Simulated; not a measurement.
# CH4, r2SCAN: a self-consistent calculation at fixed positions

Program: an electronic-structure code (development build), plane waves with its own PAW datasets. The system is an isolated atom, molecule or cluster in a periodic box.

## Input

Lengths are in Å, energies in eV and positions fractional. Keys for the starting density, mixing and convergence are left out.

```yaml
crystal:
  lattice:
    - [12.776079, 0.0, 0.0]
    - [0.0, 12.669637, 0.0]
    - [0.0, 0.0, 12.619248]
  atoms:
    - { symbol: C, position: [0.498724301, 0.504884514, 0.48186064] }
    - { symbol: H, position: [0.433297582, 0.563062131, 0.479841095] }
    - { symbol: H, position: [0.484160445, 0.436937869, 0.459035712] }
    - { symbol: H, position: [0.566702418, 0.530114891, 0.438682579] }
    - { symbol: H, position: [0.525481621, 0.503943734, 0.561317421] }
kpoints:
  mp_grid: { grid: [1, 1, 1], shift: [0.0, 0.0, 0.0] }
magnetization:
  spin_polarized: false
scf:
  occupations: { method: cold, width: 0.0134 }
  lower_state_search: "off"
hamiltonian:
  pseudopotentials: { kind: paw }
  xc: r2scan
basis:
  ecutwfc: 500
```

## Result

- Free energy: -315.9968 eV per cell, -63.1994 eV per atom (its zero depends on the PAW datasets)
- Energy extrapolated to zero smearing: -315.9968 eV per cell
- Valence electrons: 8
- k-points at the start of the run: 1
- Spin: not polarised

Electrons near each atom are the smooth valence density's integral over a sphere (radii in Å: C 1.06, H 0.66). The spheres may overlap, only waves up to 11 Å⁻¹ are summed, and the values aren't ionic charges.

| Atom | Electrons |
|---|---|
| C 1 | 4.82 |
| H 2 | 0.84 |
| H 3 | 1.11 |
| H 4 | 0.90 |
| H 5 | 0.92 |

Long-wave Fourier components of the smooth valence density, as its integral over the cell times exp(-iG·r), in electrons:

| h k l | d, Å | Re | Im |
|---|---|---|---|
| 1 0 0 | 12.776 | -7.62 | 0.02 |
| 0 1 0 | 12.670 | -7.63 | 0.33 |
| 0 0 1 | 12.619 | -7.58 | -0.82 |
| 1 1 0 | 8.996 | 7.29 | -0.33 |
| 1 -1 0 | 8.996 | 7.23 | 0.23 |
| 1 0 1 | 8.978 | 7.23 | 0.77 |
| 1 0 -1 | 8.978 | 7.21 | -0.75 |
| 0 1 1 | 8.941 | 7.26 | 0.45 |
| 0 1 -1 | 8.941 | 7.20 | -1.08 |
| 1 1 1 | 7.325 | -6.96 | -0.41 |
| 1 1 -1 | 7.325 | -6.88 | 0.98 |
| 1 -1 1 | 7.325 | -6.84 | -0.97 |
| 1 -1 -1 | 7.325 | -6.86 | 0.48 |
| 2 0 0 | 6.388 | 6.57 | -0.04 |

This state isn't known to be the ground state.
